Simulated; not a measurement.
# I4S4Hg6, a composed functional: a self-consistent calculation at fixed positions

Program: an electronic-structure code (development build), plane waves with its own PAW datasets. The cell is a known structure type with other elements put in, at an estimated volume. It was generated, and needn't be a real material.

## Input

Lengths are in Å, energies in eV and positions fractional. Keys for the starting density, mixing and convergence are left out.

```yaml
crystal:
  lattice:
    - [-4.709956, 4.709956, 4.709956]
    - [4.709956, -4.709956, 4.709956]
    - [4.709956, 4.709956, -4.709956]
  atoms:
    - { symbol: I, position: [0.044, 0.044, 0.044] }
    - { symbol: I, position: [0.5, 0.0, 0.456] }
    - { symbol: I, position: [0.456, 0.5, 0.0] }
    - { symbol: I, position: [0.0, 0.456, 0.5] }
    - { symbol: S, position: [0.536, 0.536, 0.536] }
    - { symbol: S, position: [0.5, 0.0, 0.964] }
    - { symbol: S, position: [0.964, 0.5, 0.0] }
    - { symbol: S, position: [0.0, 0.964, 0.5] }
    - { symbol: Hg, position: [0.25, 0.548, 0.298] }
    - { symbol: Hg, position: [0.75, 0.952, 0.202] }
    - { symbol: Hg, position: [0.298, 0.25, 0.548] }
    - { symbol: Hg, position: [0.202, 0.75, 0.952] }
    - { symbol: Hg, position: [0.548, 0.298, 0.25] }
    - { symbol: Hg, position: [0.952, 0.202, 0.75] }
kpoints:
  mp_grid: { grid: [3, 3, 3], shift: [0.0, 0.0, 0.0] }
magnetization:
  spin_polarized: false
scf:
  occupations: { method: gaussian, width: 0.012 }
  lower_state_search: "off"
hamiltonian:
  pseudopotentials: { kind: paw }
  xc: { exchange: r2scan, correlation: pbesol }
basis:
  ecutwfc: 500
```

## Result

- Free energy: -116841.1509 eV per cell, -8345.7965 eV per atom (its zero depends on the PAW datasets)
- Energy extrapolated to zero smearing: -116841.1509 eV per cell
- Valence electrons: 212
- k-points at the start of the run: 4
- Spin: not polarised

Electrons near each atom are the smooth valence density's integral over a sphere (radii in Å: I 1.40, S 1.32, Hg 1.40). The spheres may overlap, only waves up to 11 Å⁻¹ are summed, and the values aren't ionic charges.

| Atom | Electrons |
|---|---|
| I 1 | 15.13 |
| I 2 | 15.13 |
| I 3 | 15.13 |
| I 4 | 15.13 |
| S 5 | 5.24 |
| S 6 | 5.24 |
| S 7 | 5.24 |
| S 8 | 5.24 |
| Hg 9 | 18.49 |
| Hg 10 | 18.49 |
| Hg 11 | 18.49 |
| Hg 12 | 18.49 |
| Hg 13 | 18.49 |
| Hg 14 | 18.49 |

Long-wave Fourier components of the smooth valence density, as its integral over the cell times exp(-iG·r), in electrons:

| h k l | d, Å | Re | Im |
|---|---|---|---|
| 1 0 -1 | 6.661 | 0.00 | -29.5 |
| 1 -1 0 | 6.661 | 0.00 | 29.5 |
| 0 0 1 | 6.661 | 0.00 | -29.5 |
| 0 1 0 | 6.661 | 0.00 | -29.5 |
| 0 1 -1 | 6.661 | 0.00 | 29.5 |
| 1 0 0 | 6.661 | 0.00 | -29.5 |
| 1 1 -1 | 4.710 | 8.41 | 0.00 |
| 1 -1 1 | 4.710 | 8.41 | 0.00 |
| 1 -1 -1 | 4.710 | 8.41 | 0.00 |
| 1 0 -2 | 3.846 | -14.4 | -29.0 |
| 1 -2 0 | 3.846 | 14.4 | 29.0 |
| 1 -2 1 | 3.846 | -14.4 | -29.0 |
| 2 0 -1 | 3.846 | 14.4 | -29.0 |
| 2 -1 0 | 3.846 | -14.4 | 29.0 |

This state isn't known to be the ground state.
